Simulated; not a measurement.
# K2MgF5, PBE: a self-consistent calculation at fixed positions

Program: an electronic-structure code (development build), plane waves with its own PAW datasets. The cell is a known structure type with other elements put in, at an estimated volume. It was generated, and needn't be a real material.

## Input

Lengths are in Å, energies in eV and positions fractional. Keys for the starting density, mixing and convergence are left out.

```yaml
crystal:
  lattice:
    - [5.936596, 0.0, 0.0]
    - [0.0, 5.936596, 0.0]
    - [0.0, 0.0, 3.681386]
  atoms:
    - { symbol: K, position: [0.0, 0.5, 0.5] }
    - { symbol: K, position: [0.5, 0.0, 0.5] }
    - { symbol: Mg, position: [0.0, 0.0, 0.0] }
    - { symbol: F, position: [0.0, 0.0, 0.5] }
    - { symbol: F, position: [0.219, 0.219, 0.0] }
    - { symbol: F, position: [0.781, 0.219, 0.0] }
    - { symbol: F, position: [0.781, 0.781, 0.0] }
    - { symbol: F, position: [0.219, 0.781, 0.0] }
kpoints:
  mp_grid: { grid: [3, 3, 5], shift: [0.0, 0.0, 0.5] }
magnetization:
  spin_polarized: false
scf:
  occupations: { method: fermi_dirac }
  lower_state_search: "off"
hamiltonian:
  pseudopotentials: { kind: paw }
  xc: pbe
basis:
  ecutwfc: 420
```

## Result

- Free energy: -9048.0149 eV per cell, -1131.0019 eV per atom (its zero depends on the PAW datasets)
- Energy extrapolated to zero smearing: -9047.8803 eV per cell
- Valence electrons: 63
- k-points at the start of the run: 9
- Spin: not polarised

Electrons near each atom are the smooth valence density's integral over a sphere (radii in Å: K 1.40, Mg 1.40, F 0.96). The spheres may overlap, only waves up to 11 Å⁻¹ are summed, and the values aren't ionic charges.

| Atom | Electrons |
|---|---|
| K 1 | 7.82 |
| K 2 | 7.82 |
| Mg 3 | 11.57 |
| F 4 | 6.75 |
| F 5 | 6.67 |
| F 6 | 6.67 |
| F 7 | 6.67 |
| F 8 | 6.67 |

Long-wave Fourier components of the smooth valence density, as its integral over the cell times exp(-iG·r), in electrons:

| h k l | d, Å | Re | Im |
|---|---|---|---|
| 0 1 0 | 5.937 | 20.6 | 0.00 |
| 1 0 0 | 5.937 | 20.6 | 0.00 |
| 1 1 0 | 4.198 | 2.43 | 0.00 |
| 1 -1 0 | 4.198 | 2.43 | 0.00 |
| 0 0 1 | 3.681 | 14.0 | 0.00 |
| 0 1 1 | 3.129 | 5.91 | 0.00 |
| 0 1 -1 | 3.129 | 5.91 | 0.00 |
| 1 0 1 | 3.129 | 5.91 | 0.00 |
| 1 0 -1 | 3.129 | 5.91 | 0.00 |
| 0 2 0 | 2.968 | 2.32 | 0.00 |
| 2 0 0 | 2.968 | 2.32 | 0.00 |
| 1 1 1 | 2.768 | 11.8 | 0.00 |
| 1 1 -1 | 2.768 | 11.8 | 0.00 |
| 1 -1 1 | 2.768 | 11.8 | 0.00 |

This state isn't known to be the ground state.
